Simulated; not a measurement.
# Pt3Nb, a composed functional: a self-consistent calculation at fixed positions

Program: an electronic-structure code (development build), plane waves with its own PAW datasets. The cell is a known structure type with other elements put in, then strained and with its atoms displaced. It was generated, and needn't be a real material.

## Input

Lengths are in Å, energies in eV and positions fractional. Keys for the starting density, mixing and convergence are left out.

```yaml
crystal:
  lattice:
    - [4.030713, -0.138614, -0.077999]
    - [-0.138614, 4.134505, 0.034307]
    - [-0.077999, 0.034307, 4.004933]
  atoms:
    - { symbol: Pt, position: [0.996998, 0.547696, 0.558099] }
    - { symbol: Pt, position: [0.556659, 0.007955, 0.486063] }
    - { symbol: Pt, position: [0.543953, 0.403293, 0.969248] }
    - { symbol: Nb, position: [0.074845, 0.956022, 0.008069] }
kpoints:
  mp_grid: { grid: [3, 3, 3], shift: [0, 0, 0] }
magnetization:
  spin_polarized: false
scf:
  occupations: { method: cold, width: 0.0581 }
hamiltonian:
  pseudopotentials: { kind: paw }
  xc:
    exchange: pbe
    correlation: pbe
    exx: { coeff: 0.258, omega: 0.316 }
basis:
  ecutwfc: 420
```

## Result

The hybrid ran on the mesh above. Its free energy and density were then corrected to a 5×4×5 mesh, by adding the change that a PBE run showed between the two meshes.

- Free energy: -42131.2903 eV per cell, -10532.8226 eV per atom (its zero depends on the PAW datasets)
- Valence electrons: 67
- k-points at the start of the run: 14
- Spin: not polarised

Electrons near each atom are the smooth valence density's integral over a sphere (radii in Å: Pt 1.40, Nb 1.40). The spheres may overlap, only waves up to 11 Å⁻¹ are summed, and the values aren't ionic charges.

| Atom | Electrons |
|---|---|
| Pt 1 | 17.21 |
| Pt 2 | 17.20 |
| Pt 3 | 17.23 |
| Nb 4 | 11.29 |

Long-wave Fourier components of the smooth valence density, as the integral over the cell of the density times exp(-iG·r), in electrons:

| h k l | d, Å | Re | Im |
|---|---|---|---|
| 0 1 0 | 4.127 | -2.06 | -2.01 |
| 1 0 0 | 4.022 | -4.38 | 4.63 |
| 0 0 1 | 4.002 | -4.07 | 5.75 |
| 1 -1 0 | 2.982 | -8.86 | -13.0 |
| 0 1 1 | 2.895 | -3.31 | -13.1 |
| 1 0 -1 | 2.892 | -3.77 | -6.35 |
| 0 1 -1 | 2.852 | -3.43 | -0.11 |
| 1 1 0 | 2.788 | -3.46 | 8.99 |
| 1 0 1 | 2.784 | -4.50 | -1.39 |
| 1 -1 -1 | 2.437 | 22.5 | -8.68 |
| 1 -1 1 | 2.348 | 25.8 | -10.8 |
| 1 1 -1 | 2.305 | 27.4 | -2.67 |
| 1 1 1 | 2.270 | 24.7 | -4.34 |
| 0 2 0 | 2.063 | 17.7 | 3.85 |

This state isn't known to be the ground state.
